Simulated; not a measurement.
# Fe2Rb4O8, a composed functional: a self-consistent calculation at fixed positions

Program: an electronic-structure code (development build), plane waves with its own PAW datasets. The cell is a known structure type with other elements put in, at an estimated volume. It was generated, and needn't be a real material.

## Input

Lengths are in Å, energies in eV and positions fractional. Keys for the starting density, mixing and convergence are left out.

```yaml
crystal:
  lattice:
    - [0.0, 6.24571208, 0.0]
    - [6.403028, -3.12285604, 0.0]
    - [3.38939473, 0.0, -7.06155969]
  atoms:
    - { symbol: Fe, position: [0.174, 0.348, 0.773] }
    - { symbol: Fe, position: [0.826, 0.652, 0.227] }
    - { symbol: Rb, position: [0.515, 0.03, 0.763] }
    - { symbol: Rb, position: [0.485, 0.97, 0.237] }
    - { symbol: O, position: [0.336, 0.672, 0.623] }
    - { symbol: O, position: [0.664, 0.328, 0.377] }
    - { symbol: O, position: [0.084, 0.168, 0.649] }
    - { symbol: O, position: [0.916, 0.832, 0.351] }
    - { symbol: Rb, position: [0.848, 0.696, 0.731] }
    - { symbol: Rb, position: [0.152, 0.304, 0.269] }
    - { symbol: O, position: [0.38, 0.282, 0.926] }
    - { symbol: O, position: [0.098, 0.718, 0.074] }
    - { symbol: O, position: [0.62, 0.718, 0.074] }
    - { symbol: O, position: [0.902, 0.282, 0.926] }
kpoints:
  mp_grid: { grid: [4, 3, 3], shift: [0.5, 0.0, 0.0] }
magnetization:
  spin_polarized: false
scf:
  occupations: { method: gaussian, width: 0.0129 }
  lower_state_search: "off"
hamiltonian:
  pseudopotentials: { kind: paw }
  xc: { exchange: b88, correlation: lyp }
basis:
  ecutwfc: 420
```

## Result

- Free energy: -26647.4637 eV per cell, -1903.3903 eV per atom (its zero depends on the PAW datasets)
- Energy extrapolated to zero smearing: -26647.4625 eV per cell
- Valence electrons: 116
- k-points at the start of the run: 18
- Spin: not polarised

Electrons near each atom are the smooth valence density's integral over a sphere (radii in Å: Fe 1.40, Rb 1.40, O 0.95). The spheres may overlap, only waves up to 11 Å⁻¹ are summed, and the values aren't ionic charges.

| Atom | Electrons |
|---|---|
| Fe 1 | 16.52 |
| Fe 2 | 16.52 |
| Rb 3 | 7.47 |
| Rb 4 | 7.47 |
| O 5 | 5.45 |
| O 6 | 5.45 |
| O 7 | 5.49 |
| O 8 | 5.49 |
| Rb 9 | 7.47 |
| Rb 10 | 7.47 |
| O 11 | 5.46 |
| O 12 | 5.46 |
| O 13 | 5.46 |
| O 14 | 5.46 |

Long-wave Fourier components of the smooth valence density, as its integral over the cell times exp(-iG·r), in electrons:

| h k l | d, Å | Re | Im |
|---|---|---|---|
| 0 0 1 | 7.062 | 9.26 | 0.00 |
| 0 1 1 | 5.889 | 19.1 | 0.00 |
| 0 1 0 | 5.772 | -11.6 | 0.00 |
| 1 0 0 | 5.493 | 12.0 | 0.00 |
| 1 -1 0 | 5.493 | 12.0 | 0.00 |
| 1 0 1 | 4.846 | 22.9 | 0.00 |
| 1 -1 -1 | 4.846 | 22.9 | 0.00 |
| 1 0 -1 | 3.959 | -23.6 | 0.00 |
| 1 -1 1 | 3.959 | -23.6 | 0.00 |
| 0 1 2 | 3.841 | 27.8 | 0.00 |
| 0 1 -1 | 3.745 | -25.5 | 0.00 |
| 0 0 2 | 3.531 | -33.8 | 0.00 |
| 1 1 1 | 3.506 | -11.4 | 0.00 |
| 1 -2 -1 | 3.506 | -11.4 | 0.00 |

This state isn't known to be the ground state.
